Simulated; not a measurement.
# Sn2Cl2O2H2, r2SCAN: a self-consistent calculation at fixed positions

Program: an electronic-structure code (development build), plane waves with its own PAW datasets. The cell is a known structure type with other elements put in, then strained and with its atoms displaced. It was generated, and needn't be a real material.

## Input

Lengths are in Å, energies in eV and positions fractional. Keys for the starting density, mixing and convergence are left out.

```yaml
crystal:
  lattice:
    - [-0.04623, 3.975679, -0.015023]
    - [4.972221, -2.050532, -0.173343]
    - [-1.742041, 2.036442, -6.130393]
  atoms:
    - { symbol: Sn, position: [0.167316, 0.102759, 0.763383] }
    - { symbol: Sn, position: [0.829417, 0.896081, 0.237853] }
    - { symbol: Cl, position: [0.426512, 0.678933, 0.809178] }
    - { symbol: Cl, position: [0.5589, 0.325602, 0.191351] }
    - { symbol: O, position: [0.195915, 0.807664, 0.413575] }
    - { symbol: O, position: [0.797542, 0.18686, 0.589466] }
    - { symbol: H, position: [0.108101, 0.625107, 0.409935] }
    - { symbol: H, position: [0.883985, 0.375869, 0.590112] }
kpoints:
  mp_grid: { grid: [5, 4, 3], shift: [0.5, 0.5, 0.5] }
magnetization:
  spin_polarized: false
scf:
  occupations: { method: fermi_dirac }
  lower_state_search: "off"
hamiltonian:
  pseudopotentials: { kind: paw }
  xc: r2scan
basis:
  ecutwfc: 500
```

## Result

- Free energy: -15416.9172 eV per cell, -1927.1146 eV per atom (its zero depends on the PAW datasets)
- Energy extrapolated to zero smearing: -15416.9172 eV per cell
- Valence electrons: 56
- k-points at the start of the run: 30
- Spin: not polarised

Electrons near each atom are the smooth valence density's integral over a sphere (radii in Å: Sn 1.40, Cl 1.28, O 0.95, H 0.66). The spheres may overlap, only waves up to 11 Å⁻¹ are summed, and the values aren't ionic charges.

| Atom | Electrons |
|---|---|
| Sn 1 | 12.01 |
| Sn 2 | 12.00 |
| Cl 3 | 6.25 |
| Cl 4 | 6.25 |
| O 5 | 5.93 |
| O 6 | 5.89 |
| H 7 | 1.26 |
| H 8 | 1.14 |

Long-wave Fourier components of the smooth valence density, as its integral over the cell times exp(-iG·r), in electrons:

| h k l | d, Å | Re | Im |
|---|---|---|---|
| 0 0 1 | 6.181 | -4.63 | 0.08 |
| 0 1 0 | 4.813 | 15.4 | 0.21 |
| 0 1 -1 | 4.321 | -12.3 | -0.41 |
| 1 -1 1 | 3.647 | 4.87 | -0.43 |
| 1 0 0 | 3.577 | 5.10 | -0.20 |
| 1 -1 0 | 3.454 | 8.34 | 0.08 |
| 0 1 1 | 3.428 | 6.53 | 0.13 |
| 1 0 1 | 3.423 | 8.17 | 0.02 |
| 0 0 2 | 3.091 | -17.2 | 0.08 |
| 0 1 -2 | 2.932 | 1.52 | 0.10 |
| 1 -1 2 | 2.900 | -16.1 | -0.30 |
| 1 0 -1 | 2.847 | -15.6 | -0.33 |
| 1 -1 -1 | 2.628 | 9.77 | 0.42 |
| 1 0 2 | 2.628 | 9.56 | 0.25 |

This state isn't known to be the ground state.
